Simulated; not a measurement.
# P2Co2Nb8, PBE: a self-consistent calculation at fixed positions

Program: an electronic-structure code (development build), plane waves with its own PAW datasets. The cell is a slab in vacuum. It was generated, and needn't be a real material.

## Input

Lengths are in Å, energies in eV and positions fractional. Keys for the starting density, mixing and convergence are left out.

```yaml
crystal:
  lattice:
    - [6.249785, 0.0, 0.0]
    - [-0.219287, -5.305854, 0.0]
    - [0.0, 0.0, 16.111285]
  atoms:
    - { symbol: P, position: [0.511708, 0.270185, 0.09544] }
    - { symbol: P, position: [0.469797, 0.756206, 0.091112] }
    - { symbol: Co, position: [0.001598, 0.208663, 0.279603] }
    - { symbol: Co, position: [0.029313, 0.738389, 0.282876] }
    - { symbol: Nb, position: [0.190266, 0.98386, 0.16596] }
    - { symbol: Nb, position: [0.360402, 0.928478, 0.33517] }
    - { symbol: Nb, position: [0.836986, 0.979325, 0.029612] }
    - { symbol: Nb, position: [0.665114, 0.015065, 0.233028] }
    - { symbol: Nb, position: [0.191743, 0.464861, 0.028571] }
    - { symbol: Nb, position: [0.329838, 0.474608, 0.21946] }
    - { symbol: Nb, position: [0.826893, 0.490105, 0.152824] }
    - { symbol: Nb, position: [0.730333, 0.495347, 0.346177] }
kpoints:
  mp_grid: { grid: [3, 4, 1], shift: [0.0, 0.5, 0.0] }
magnetization:
  spin_polarized: false
scf:
  occupations: { method: fermi_dirac }
  lower_state_search: "off"
hamiltonian:
  pseudopotentials: { kind: paw }
  xc: pbe
basis:
  ecutwfc: 420
```

## Result

- Free energy: -48173.3952 eV per cell, -4014.4496 eV per atom (its zero depends on the PAW datasets)
- Energy extrapolated to zero smearing: -48173.0904 eV per cell
- Valence electrons: 148
- k-points at the start of the run: 6
- Spin: not polarised

Electrons near each atom are the smooth valence density's integral over a sphere (radii in Å: P 1.39, Co 1.39, Nb 1.40). The spheres may overlap, only waves up to 11 Å⁻¹ are summed, and the values aren't ionic charges.

| Atom | Electrons |
|---|---|
| P 1 | 4.88 |
| P 2 | 4.78 |
| Co 3 | 16.91 |
| Co 4 | 17.03 |
| Nb 5 | 11.42 |
| Nb 6 | 11.33 |
| Nb 7 | 11.00 |
| Nb 8 | 11.36 |
| Nb 9 | 11.16 |
| Nb 10 | 11.32 |
| Nb 11 | 11.20 |
| Nb 12 | 11.14 |

Long-wave Fourier components of the smooth valence density, as its integral over the cell times exp(-iG·r), in electrons:

| h k l | d, Å | Re | Im |
|---|---|---|---|
| 0 0 1 | 16.111 | 30.2 | -111 |
| 0 0 2 | 8.056 | -46.9 | -11.0 |
| 1 0 0 | 6.245 | 23.0 | -2.67 |
| 1 0 1 | 5.822 | 1.81 | -20.7 |
| 1 0 -1 | 5.822 | 6.86 | 15.1 |
| 0 0 3 | 5.370 | 24.6 | 20.5 |
| 0 1 0 | 5.306 | 1.77 | 1.51 |
| 0 1 1 | 5.040 | 0.41 | -6.38 |
| 0 1 -1 | 5.040 | -2.70 | -0.69 |
| 1 0 2 | 4.935 | -15.6 | 6.17 |
| 1 0 -2 | 4.935 | -9.33 | -0.03 |
| 0 1 2 | 4.431 | -10.1 | 1.19 |
| 0 1 -2 | 4.431 | -0.34 | -2.67 |
| 1 -1 0 | 4.128 | -5.36 | 1.10 |

This state isn't known to be the ground state.
